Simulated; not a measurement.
# Na16Cl15S, PBE: a self-consistent calculation at fixed positions

Program: an electronic-structure code (development build), plane waves with its own PAW datasets. The cell is a crystal's, with a point defect. It was generated, and needn't be a real material.

## Input

Lengths are in Å, energies in eV and positions fractional. Keys for the starting density, mixing and convergence are left out.

```yaml
crystal:
  lattice:
    - [-5.6775506, 5.6775506, 5.6775506]
    - [5.6775506, -5.6775506, 5.6775506]
    - [5.6775506, 5.6775506, -5.6775506]
  atoms:
    - { symbol: Na, position: [0.0, 0.0, 0.0] }
    - { symbol: Na, position: [0.0, 0.25, 0.75] }
    - { symbol: Na, position: [0.0, 0.5, 0.5] }
    - { symbol: Na, position: [0.0, 0.75, 0.25] }
    - { symbol: Na, position: [0.25, 0.0, 0.75] }
    - { symbol: Na, position: [0.25, 0.25, 0.5] }
    - { symbol: Na, position: [0.25, 0.5, 0.25] }
    - { symbol: Na, position: [0.25, 0.75, 0.0] }
    - { symbol: Na, position: [0.5, 0.0, 0.5] }
    - { symbol: Na, position: [0.5, 0.25, 0.25] }
    - { symbol: Na, position: [0.5, 0.5, 0.0] }
    - { symbol: Na, position: [0.5, 0.75, 0.75] }
    - { symbol: Na, position: [0.75, 0.0, 0.25] }
    - { symbol: Na, position: [0.75, 0.25, 0.0] }
    - { symbol: Na, position: [0.75, 0.5, 0.75] }
    - { symbol: Na, position: [0.75, 0.75, 0.5] }
    - { symbol: Cl, position: [0.5, 0.5, 0.5] }
    - { symbol: Cl, position: [0.5, 0.75, 0.25] }
    - { symbol: Cl, position: [0.5, 0.0, 0.0] }
    - { symbol: Cl, position: [0.5, 0.25, 0.75] }
    - { symbol: Cl, position: [0.75, 0.5, 0.25] }
    - { symbol: Cl, position: [0.75, 0.75, 0.0] }
    - { symbol: Cl, position: [0.75, 0.0, 0.75] }
    - { symbol: Cl, position: [0.75, 0.25, 0.5] }
    - { symbol: Cl, position: [0.0, 0.5, 0.0] }
    - { symbol: Cl, position: [0.0, 0.75, 0.75] }
    - { symbol: Cl, position: [0.0, 0.0, 0.5] }
    - { symbol: Cl, position: [0.0, 0.25, 0.25] }
    - { symbol: Cl, position: [0.25, 0.5, 0.75] }
    - { symbol: Cl, position: [0.25, 0.75, 0.5] }
    - { symbol: Cl, position: [0.25, 0.0, 0.25] }
    - { symbol: S, position: [0.25, 0.25, 0.0], spin: 1.0 }
kpoints:
  mp_grid: { grid: [3, 3, 3], shift: [0.0, 0.0, 0.0] }
magnetization:
  spin_polarized: true
scf:
  occupations: { method: gaussian, width: 0.0532 }
hamiltonian:
  pseudopotentials: { kind: paw }
  xc: pbe
basis:
  ecutwfc: 420
```

## Result

- Free energy: -40932.0146 eV per cell, -1279.1255 eV per atom (its zero depends on the PAW datasets)
- Energy extrapolated to zero smearing: -40932.0146 eV per cell
- Valence electrons: 255
- k-points at the start of the run: 14 (the crystal's symmetry wasn't imposed)
- Spin: collinear

Electrons near each atom are the smooth valence density's integral over a sphere (radii in Å: Na 1.40, Cl 1.28, S 1.32). The spheres may overlap, only waves up to 11 Å⁻¹ are summed, and the values aren't ionic charges. The spin moments are the program's own, from other spheres that don't overlap.

| Atom | Electrons | Spin moment, μB |
|---|---|---|
| Na 1 | 8.24 | 0.01 |
| Na 2 | 8.26 | 0.00 |
| Na 3 | 8.24 | 0.00 |
| Na 4 | 8.24 | 0.00 |
| Na 5 | 8.26 | 0.00 |
| Na 6 | 8.24 | 0.00 |
| Na 7 | 8.26 | 0.00 |
| Na 8 | 8.24 | 0.00 |
| Na 9 | 8.24 | 0.00 |
| Na 10 | 8.26 | 0.00 |
| Na 11 | 8.24 | 0.01 |
| Na 12 | 8.24 | 0.00 |
| Na 13 | 8.24 | 0.00 |
| Na 14 | 8.24 | 0.00 |
| Na 15 | 8.24 | 0.00 |
| Na 16 | 8.24 | 0.00 |
| Cl 17 | 6.24 | 0.00 |
| Cl 18 | 6.24 | 0.01 |
| Cl 19 | 6.24 | 0.00 |
| Cl 20 | 6.24 | 0.01 |
| Cl 21 | 6.24 | 0.01 |
| Cl 22 | 6.24 | 0.00 |
| Cl 23 | 6.24 | 0.01 |
| Cl 24 | 6.24 | 0.00 |
| Cl 25 | 6.24 | 0.00 |
| Cl 26 | 6.24 | 0.01 |
| Cl 27 | 6.24 | 0.00 |
| Cl 28 | 6.24 | 0.01 |
| Cl 29 | 6.24 | 0.01 |
| Cl 30 | 6.24 | 0.00 |
| Cl 31 | 6.24 | 0.01 |
| S 32 | 5.11 | 0.65 |

Long-wave Fourier components of the smooth valence density, as its integral over the cell times exp(-iG·r), in electrons:

| h k l | d, Å | Re | Im |
|---|---|---|---|
| 0 0 1 | 8.029 | -1.03 | 0.00 |
| 0 1 0 | 8.029 | 0.00 | 1.00 |
| 0 1 -1 | 8.029 | 0.00 | 1.00 |
| 1 0 0 | 8.029 | 0.00 | 1.00 |
| 1 0 -1 | 8.029 | 0.00 | 1.00 |
| 1 -1 0 | 8.029 | -1.03 | 0.00 |
| 1 1 -1 | 5.678 | 0.85 | 0.00 |
| 1 -1 1 | 5.678 | -1.10 | 0.00 |
| 1 -1 -1 | 5.678 | -1.10 | 0.00 |
| 0 1 1 | 4.636 | 0.00 | 1.07 |
| 0 1 -2 | 4.636 | 0.00 | 1.07 |
| 0 2 -1 | 4.636 | 0.95 | 0.00 |
| 1 0 1 | 4.636 | 0.00 | 1.07 |
| 1 0 -2 | 4.636 | 0.00 | 1.07 |

This state isn't known to be the ground state.
